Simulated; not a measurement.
# ErRh3Si2, PBE: a self-consistent calculation at fixed positions

Program: an electronic-structure code (development build), plane waves with its own PAW datasets. The cell is a known structure type with other elements put in, at an estimated volume. It was generated, and needn't be a real material.

## Input

Lengths are in Å, energies in eV and positions fractional. Keys for the starting density, mixing and convergence are left out.

```yaml
crystal:
  lattice:
    - [5.789905, 0.0, 0.0]
    - [-2.894952, 5.014206, 0.0]
    - [0.0, 0.0, 3.31731]
  atoms:
    - { symbol: Er, position: [0.0, 0.0, 0.0] }
    - { symbol: Rh, position: [0.5, 0.0, 0.5] }
    - { symbol: Rh, position: [0.5, 0.5, 0.5] }
    - { symbol: Rh, position: [0.0, 0.5, 0.5] }
    - { symbol: Si, position: [0.33333, 0.66667, 0.0] }
    - { symbol: Si, position: [0.66667, 0.33333, 0.0] }
kpoints:
  mp_grid: { grid: [4, 4, 5], shift: [0.0, 0.0, 0.5] }
magnetization:
  spin_polarized: false
scf:
  occupations: { method: fermi_dirac }
  lower_state_search: "off"
hamiltonian:
  pseudopotentials: { kind: paw }
  xc: pbe
basis:
  ecutwfc: 420
```

## Result

- Free energy: -32571.6369 eV per cell, -5428.6061 eV per atom (its zero depends on the PAW datasets)
- Energy extrapolated to zero smearing: -32571.3194 eV per cell
- Valence electrons: 81
- k-points at the start of the run: 12
- Spin: not polarised

Electrons near each atom are the smooth valence density's integral over a sphere (radii in Å: Er 1.40, Rh 1.40, Si 1.40). The spheres may overlap, only waves up to 11 Å⁻¹ are summed, and the values aren't ionic charges.

| Atom | Electrons |
|---|---|
| Er 1 | 19.94 |
| Rh 2 | 16.63 |
| Rh 3 | 16.63 |
| Rh 4 | 16.63 |
| Si 5 | 4.17 |
| Si 6 | 4.17 |

Long-wave Fourier components of the smooth valence density, as the integral over the cell of the density times exp(-iG·r), in electrons:

| h k l | d, Å | Re | Im |
|---|---|---|---|
| 0 1 0 | 5.014 | 1.64 | 0.00 |
| 1 0 0 | 5.014 | 1.64 | 0.00 |
| 1 -1 0 | 5.014 | 1.64 | 0.00 |
| 0 0 1 | 3.317 | -16.5 | 0.00 |
| 1 1 0 | 2.895 | 5.58 | 0.00 |
| 1 -2 0 | 2.895 | 5.58 | 0.00 |
| 2 -1 0 | 2.895 | 5.58 | 0.00 |
| 0 1 1 | 2.767 | 22.9 | 0.00 |
| 0 1 -1 | 2.767 | 22.9 | 0.00 |
| 1 0 1 | 2.767 | 22.9 | 0.00 |
| 1 0 -1 | 2.767 | 22.9 | 0.00 |
| 1 -1 1 | 2.767 | 22.9 | 0.00 |
| 1 -1 -1 | 2.767 | 22.9 | 0.00 |
| 0 2 0 | 2.507 | 39.2 | 0.00 |

This state isn't known to be the ground state. Spin polarisation was switched off, and a magnetic state may lie much lower.
